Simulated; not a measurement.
# Pr2H6N2, PBE: a self-consistent calculation at fixed positions

Program: an electronic-structure code (development build), plane waves with its own PAW datasets. The cell is a known structure type with other elements put in, at an estimated volume. It was generated, and needn't be a real material.

## Input

Lengths are in Å, energies in eV and positions fractional. Keys for the starting density, mixing and convergence are left out.

```yaml
crystal:
  lattice:
    - [5.25056969, 0.0, 0.0]
    - [0.0, 4.800282, 0.0]
    - [0.0, 0.0, 4.4454265]
  atoms:
    - { symbol: Pr, position: [0.0, 0.5, 0.6] }
    - { symbol: Pr, position: [0.5, 0.0, 0.4] }
    - { symbol: H, position: [0.0, 0.0, 0.26] }
    - { symbol: H, position: [0.5, 0.5, 0.74] }
    - { symbol: H, position: [0.19, 0.0, 0.87] }
    - { symbol: H, position: [0.81, 0.0, 0.87] }
    - { symbol: H, position: [0.69, 0.5, 0.13] }
    - { symbol: H, position: [0.31, 0.5, 0.13] }
    - { symbol: "N", position: [0.0, 0.0, 0.0] }
    - { symbol: "N", position: [0.5, 0.5, 0.0] }
kpoints:
  mp_grid: { grid: [4, 4, 4], shift: [0.0, 0.5, 0.0] }
magnetization:
  spin_polarized: true
scf:
  occupations: { method: fermi_dirac }
hamiltonian:
  pseudopotentials: { kind: paw }
  xc: pbe
basis:
  ecutwfc: 420
```

## Result

- Free energy: -14730.2728 eV per cell, -1473.0273 eV per atom (its zero depends on the PAW datasets)
- Energy extrapolated to zero smearing: -14730.0851 eV per cell
- Valence electrons: 42
- k-points at the start of the run: 18
- Spin: collinear
- Total spin moment of the cell: about 6.9 μB

Electrons near each atom are the smooth valence density's integral over a sphere (radii in Å: Pr 1.40, H 0.66, N 1.02). The spheres may overlap, only waves up to 11 Å⁻¹ are summed, and the values aren't ionic charges. The spin moments are the program's own, from other spheres that don't overlap.

| Atom | Electrons | Spin moment, μB |
|---|---|---|
| Pr 1 | 10.51 | 2.45 |
| Pr 2 | 10.51 | 2.45 |
| H 3 | 0.77 | 0.00 |
| H 4 | 0.77 | 0.00 |
| H 5 | 0.76 | 0.01 |
| H 6 | 0.76 | 0.01 |
| H 7 | 0.76 | 0.01 |
| H 8 | 0.76 | 0.01 |
| N 9 | 5.09 | 0.04 |
| N 10 | 5.09 | 0.04 |

Long-wave Fourier components of the smooth valence density, as its integral over the cell times exp(-iG·r), in electrons:

| h k l | d, Å | Re | Im |
|---|---|---|---|
| 0 0 1 | 4.445 | -3.63 | 0.00 |
| 1 1 0 | 3.543 | -3.88 | 0.00 |
| 1 -1 0 | 3.543 | -3.88 | 0.00 |
| 1 0 1 | 3.393 | 0.00 | 7.19 |
| 1 0 -1 | 3.393 | 0.00 | -7.19 |
| 0 1 1 | 3.262 | 0.00 | -6.82 |
| 0 1 -1 | 3.262 | 0.00 | 6.82 |
| 1 1 1 | 2.771 | 14.9 | 0.00 |
| 1 1 -1 | 2.771 | 14.9 | 0.00 |
| 1 -1 1 | 2.771 | 14.9 | 0.00 |
| 1 -1 -1 | 2.771 | 14.9 | 0.00 |
| 2 0 0 | 2.625 | 14.9 | 0.00 |
| 0 2 0 | 2.400 | 15.8 | 0.00 |
| 2 0 1 | 2.260 | -1.24 | 0.00 |

This state isn't known to be the ground state. An open f shell has many self-consistent states, and a run often ends in a higher one.
